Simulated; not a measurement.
# BaEuNiO5, PBE: a self-consistent calculation at fixed positions

Program: an electronic-structure code (development build), plane waves with its own PAW datasets. The cell is a crystal's, with a point defect. It was generated, and needn't be a real material.

## Input

Lengths are in Å, energies in eV and positions fractional. Keys for the starting density, mixing and convergence are left out.

```yaml
crystal:
  lattice:
    - [-0.031448, 5.811139, 0.079164]
    - [3.88303, -0.020422, -0.061068]
    - [2.018253, 2.817523, -5.644464]
  atoms:
    - { symbol: Ba, position: [0.994116, 0.008876, 0.007226] }
    - { symbol: Eu, position: [0.30916, 0.818553, 0.36536] }
    - { symbol: Ni, position: [0.516045, 0.507932, 0.993685] }
    - { symbol: O, position: [0.072213, 0.323683, 0.322045] }
    - { symbol: O, position: [0.624628, 0.402159, 0.263305] }
    - { symbol: O, position: [0.915037, 0.657454, 0.694862] }
    - { symbol: O, position: [0.373208, 0.671223, 0.751058] }
    - { symbol: O, position: [0.480175, 0.984098, 0.00952] }
kpoints:
  mp_grid: { grid: [4, 5, 3], shift: [0.0, 0.5, 0.0] }
magnetization:
  spin_polarized: false
scf:
  occupations: { method: fermi_dirac }
  lower_state_search: "off"
hamiltonian:
  pseudopotentials: { kind: paw }
  xc: pbe
basis:
  ecutwfc: 420
```

## Result

- Free energy: -23386.2030 eV per cell, -2923.2754 eV per atom (its zero depends on the PAW datasets)
- Energy extrapolated to zero smearing: -23385.8005 eV per cell
- Valence electrons: 75
- k-points at the start of the run: 31
- Spin: not polarised

Electrons near each atom are the smooth valence density's integral over a sphere (radii in Å: Ba 1.40, Eu 1.40, Ni 1.38, O 0.95). The spheres may overlap, only waves up to 11 Å⁻¹ are summed, and the values aren't ionic charges.

| Atom | Electrons |
|---|---|
| Ba 1 | 7.37 |
| Eu 2 | 14.90 |
| Ni 3 | 17.79 |
| O 4 | 5.42 |
| O 5 | 5.50 |
| O 6 | 5.40 |
| O 7 | 5.43 |
| O 8 | 5.68 |

Long-wave Fourier components of the smooth valence density, as its integral over the cell times exp(-iG·r), in electrons:

| h k l | d, Å | Re | Im |
|---|---|---|---|
| 0 0 1 | 5.650 | 14.8 | -10.1 |
| 1 0 0 | 5.224 | -17.7 | -11.0 |
| 1 0 1 | 5.110 | -21.4 | 12.1 |
| 0 1 1 | 3.707 | -13.4 | -8.43 |
| 0 1 0 | 3.635 | -11.7 | 12.2 |
| 1 -1 0 | 3.242 | 2.01 | -1.23 |
| 1 1 1 | 3.212 | 1.53 | -3.08 |
| 1 0 -1 | 3.200 | -10.3 | 4.46 |
| 1 0 2 | 3.122 | -1.38 | -2.52 |
| 2 0 1 | 2.905 | 12.5 | -0.17 |
| 1 -1 -1 | 2.864 | 18.8 | -5.38 |
| 0 0 2 | 2.825 | 4.78 | 10.4 |
| 1 1 2 | 2.806 | 17.5 | 7.80 |
| 1 1 0 | 2.779 | 18.9 | -11.9 |

This state isn't known to be the ground state.
